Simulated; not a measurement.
# ThBa2Cu2S5, PBE: a self-consistent calculation at fixed positions

Program: an electronic-structure code (development build), plane waves with its own PAW datasets. The cell is strained, with displaced atoms. It was generated, and needn't be a real material.

## Input

Lengths are in Å, energies in eV and positions fractional. Keys for the starting density, mixing and convergence are left out.

```yaml
crystal:
  lattice:
    - [-0.199604, 4.201084, 0.013479]
    - [6.889356, -2.429382, 0.26174]
    - [-3.132429, 2.203723, -8.468789]
  atoms:
    - { symbol: Th, position: [0.959328, 0.988021, 0.985525] }
    - { symbol: Ba, position: [0.196183, 0.65853, 0.303385] }
    - { symbol: Ba, position: [0.821362, 0.34471, 0.694918] }
    - { symbol: Cu, position: [0.563739, 0.833474, 0.702068] }
    - { symbol: Cu, position: [0.433038, 0.161772, 0.290734] }
    - { symbol: S, position: [0.164753, 0.985313, 0.694903] }
    - { symbol: S, position: [0.810536, 0.020284, 0.316852] }
    - { symbol: S, position: [0.37567, 0.700402, 0.936956] }
    - { symbol: S, position: [0.64977, 0.321858, 0.06817] }
    - { symbol: S, position: [0.44704, 0.490946, 0.494286] }
kpoints:
  mp_grid: { grid: [5, 3, 2], shift: [0.0, 0.0, 0.5] }
magnetization:
  spin_polarized: false
scf:
  occupations: { method: fermi_dirac }
  lower_state_search: "off"
hamiltonian:
  pseudopotentials: { kind: paw }
  xc: pbe
basis:
  ecutwfc: 420
```

## Result

- Free energy: -42907.9815 eV per cell, -4290.7981 eV per atom (its zero depends on the PAW datasets)
- Energy extrapolated to zero smearing: -42907.9790 eV per cell
- Valence electrons: 100
- k-points at the start of the run: 15
- Spin: not polarised

Electrons near each atom are the smooth valence density's integral over a sphere (radii in Å: Th 1.40, Ba 1.40, Cu 1.40, S 1.32). The spheres may overlap, only waves up to 11 Å⁻¹ are summed, and the values aren't ionic charges.

| Atom | Electrons |
|---|---|
| Th 1 | 8.62 |
| Ba 2 | 7.37 |
| Ba 3 | 7.37 |
| Cu 4 | 18.61 |
| Cu 5 | 18.60 |
| S 6 | 5.49 |
| S 7 | 5.42 |
| S 8 | 5.45 |
| S 9 | 5.33 |
| S 10 | 5.43 |

Long-wave Fourier components of the smooth valence density, as the integral over the cell of the density times exp(-iG·r), in electrons:

| h k l | d, Å | Re | Im |
|---|---|---|---|
| 0 0 1 | 8.349 | -5.22 | 0.40 |
| 0 1 0 | 6.282 | 20.0 | 0.79 |
| 0 1 -1 | 6.269 | 26.9 | -0.17 |
| 0 1 1 | 4.306 | -19.8 | 0.92 |
| 0 1 -2 | 4.293 | -19.3 | -0.57 |
| 0 0 2 | 4.174 | -26.2 | 0.40 |
| 1 -1 1 | 4.075 | -22.6 | 0.24 |
| 1 0 0 | 3.874 | -25.2 | 0.45 |
| 1 -1 0 | 3.873 | -5.55 | 2.89 |
| 1 0 1 | 3.665 | -2.44 | 3.90 |
| 1 -1 2 | 3.482 | 20.5 | 3.70 |
| 0 2 -1 | 3.386 | 32.7 | 0.83 |
| 1 0 -1 | 3.381 | 21.2 | 0.80 |
| 1 -2 1 | 3.216 | -3.56 | 2.10 |

This state isn't known to be the ground state.
